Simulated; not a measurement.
# O6CrHg, r2SCAN with spin-orbit coupling: a self-consistent calculation at fixed positions

Program: an electronic-structure code (development build), plane waves with its own PAW datasets. The cell is a known structure type with other elements put in, then strained and with its atoms displaced. It was generated, and needn't be a real material.

## Input

Lengths are in Å, energies in eV and positions fractional. Keys for the starting density, mixing and convergence are left out.

```yaml
crystal:
  lattice:
    - [4.659912, -0.029655, -0.014887]
    - [-2.355638, 4.041016, 0.02039]
    - [0.003317, -2.670261, 4.270477]
  atoms:
    - { symbol: O, position: [0.254029, 0.882493, 0.803382] }
    - { symbol: O, position: [0.93471, 0.172437, 0.790516] }
    - { symbol: O, position: [0.617431, 0.536483, 0.765223] }
    - { symbol: O, position: [0.769783, 0.153056, 0.218774] }
    - { symbol: O, position: [0.052278, 0.84264, 0.207354] }
    - { symbol: O, position: [0.375739, 0.456088, 0.2116] }
    - { symbol: Cr, position: [0.987184, 0.015924, 0.011065], spin: 3, spin_axis: [0.00066, -0.53017, 0.84789] }
    - { symbol: Hg, position: [0.495117, 0.984078, 0.492757] }
kpoints:
  mp_grid: { grid: [5, 5, 4], shift: [0.0, 0.0, 0.5] }
magnetization:
  noncollinear: true
  spin_orbit: true
scf:
  occupations: { method: fermi_dirac }
hamiltonian:
  pseudopotentials: { kind: paw_fr }
  xc: r2scan
total_charge: 2
basis:
  ecutwfc: 500
```

## Result

- Free energy: -20597.8855 eV per cell, -2574.7357 eV per atom (its zero depends on the PAW datasets)
- Energy extrapolated to zero smearing: -20597.8331 eV per cell
- Valence electrons: 68
- k-points at the start of the run: 100
- Spin: spinor wavefunctions
- Total spin moment of the cell: about (0.0, 1.0, -1.6) μB

Electrons near each atom are the smooth valence density's integral over a sphere (radii in Å: O 0.95, Cr 1.40, Hg 1.40). The spheres may overlap, only waves up to 11 Å⁻¹ are summed, and the values aren't ionic charges. The spin moments are the program's own, under a smooth weight round each atom that overlaps its neighbours', so an atom can show some of a neighbour's spin and they needn't add up to the total.

| Atom | Electrons | Spin moment (x, y, z), μB |
|---|---|---|
| O 1 | 5.39 | 0.00, 0.47, -0.75 |
| O 2 | 5.55 | 0.00, -0.12, 0.19 |
| O 3 | 5.42 | 0.00, 0.44, -0.71 |
| O 4 | 5.63 | 0.00, 0.00, 0.01 |
| O 5 | 5.52 | 0.00, 0.36, -0.57 |
| O 6 | 5.57 | 0.00, -0.15, 0.25 |
| Cr 7 | 17.86 | 0.00, -0.01, 0.02 |
| Hg 8 | 18.86 | 0.00, 0.02, -0.03 |

Long-wave Fourier components of the smooth valence density, as its integral over the cell times exp(-iG·r), in electrons:

| h k l | d, Å | Re | Im |
|---|---|---|---|
| 0 0 1 | 4.279 | 2.69 | -1.57 |
| 1 -1 0 | 3.877 | -0.97 | 2.87 |
| 0 1 -1 | 3.834 | -1.22 | -1.17 |
| 1 0 0 | 3.826 | -1.43 | 0.62 |
| 0 1 0 | 3.420 | 24.9 | -0.83 |
| 1 -1 1 | 3.415 | 24.9 | 0.28 |
| 1 0 -1 | 3.405 | 24.8 | 1.21 |
| 1 -1 -1 | 2.527 | 16.8 | 1.00 |
| 1 0 1 | 2.503 | 18.8 | -0.71 |
| 0 1 -2 | 2.502 | 17.9 | -0.03 |
| 1 -2 1 | 2.339 | 5.98 | -0.62 |
| 2 -1 0 | 2.330 | 8.27 | 1.48 |
| 1 1 -1 | 2.313 | 6.36 | 1.75 |
| 0 1 1 | 2.171 | -1.62 | -2.24 |

This state isn't known to be the ground state.
